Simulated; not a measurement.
# Tl6Cl2O2, r2SCAN: a self-consistent calculation at fixed positions

Program: an electronic-structure code (development build), plane waves with its own PAW datasets. The cell is a known structure type with other elements put in, then strained and with its atoms displaced. It was generated, and needn't be a real material.

## Input

Lengths are in Å, energies in eV and positions fractional. Keys for the starting density, mixing and convergence are left out.

```yaml
crystal:
  lattice:
    - [3.530896, 6.1116, 0.105513]
    - [-3.389129, 6.029751, -0.004877]
    - [0.098237, 0.051706, 5.734912]
  atoms:
    - { symbol: Tl, position: [0.181544, 0.153151, 0.282579] }
    - { symbol: Tl, position: [0.839914, 0.34802, 0.797267] }
    - { symbol: Tl, position: [0.663425, 0.164263, 0.257772] }
    - { symbol: Tl, position: [0.844492, 0.841693, 0.757734] }
    - { symbol: Tl, position: [0.209679, 0.661983, 0.249687] }
    - { symbol: Tl, position: [0.34037, 0.805093, 0.766712] }
    - { symbol: Cl, position: [0.670404, 0.637475, 0.2345] }
    - { symbol: Cl, position: [0.322237, 0.38637, 0.735666] }
    - { symbol: O, position: [0.978306, 0.018679, 0.008802] }
    - { symbol: O, position: [0.981598, 0.020239, 0.514189] }
kpoints:
  mp_grid: { grid: [3, 3, 3], shift: [0.0, 0.5, 0.0] }
magnetization:
  spin_polarized: false
scf:
  occupations: { method: fermi_dirac }
  lower_state_search: "off"
hamiltonian:
  pseudopotentials: { kind: paw }
  xc: r2scan
basis:
  ecutwfc: 500
```

## Result

- Free energy: -72058.0212 eV per cell, -7205.8021 eV per atom (its zero depends on the PAW datasets)
- Energy extrapolated to zero smearing: -72058.0211 eV per cell
- Valence electrons: 104
- k-points at the start of the run: 14
- Spin: not polarised

Electrons near each atom are the smooth valence density's integral over a sphere (radii in Å: Tl 1.40, Cl 1.28, O 0.95). The spheres may overlap, only waves up to 11 Å⁻¹ are summed, and the values aren't ionic charges.

| Atom | Electrons |
|---|---|
| Tl 1 | 11.21 |
| Tl 2 | 11.25 |
| Tl 3 | 11.25 |
| Tl 4 | 11.26 |
| Tl 5 | 11.21 |
| Tl 6 | 11.21 |
| Cl 7 | 6.18 |
| Cl 8 | 6.18 |
| O 9 | 5.62 |
| O 10 | 5.59 |

Long-wave Fourier components of the smooth valence density, as its integral over the cell times exp(-iG·r), in electrons:

| h k l | d, Å | Re | Im |
|---|---|---|---|
| 1 0 0 | 6.069 | 13.4 | -0.66 |
| 1 1 0 | 6.069 | 21.2 | -0.33 |
| 0 1 0 | 5.950 | 12.1 | 0.68 |
| 0 0 1 | 5.732 | 2.12 | -0.08 |
| 1 0 1 | 4.247 | -7.22 | 8.12 |
| 1 1 1 | 4.202 | 6.61 | -2.46 |
| 0 1 -1 | 4.170 | 7.29 | 4.12 |
| 1 1 -1 | 4.133 | -2.43 | -2.17 |
| 1 0 -1 | 4.092 | 8.24 | -0.05 |
| 0 1 1 | 4.087 | -11.6 | -0.63 |
| 2 1 0 | 3.528 | 1.59 | -3.25 |
| 1 -1 0 | 3.458 | 2.42 | 5.18 |
| 1 2 0 | 3.458 | 1.73 | 4.92 |
| 2 1 1 | 3.047 | 1.25 | 0.43 |

This state isn't known to be the ground state.
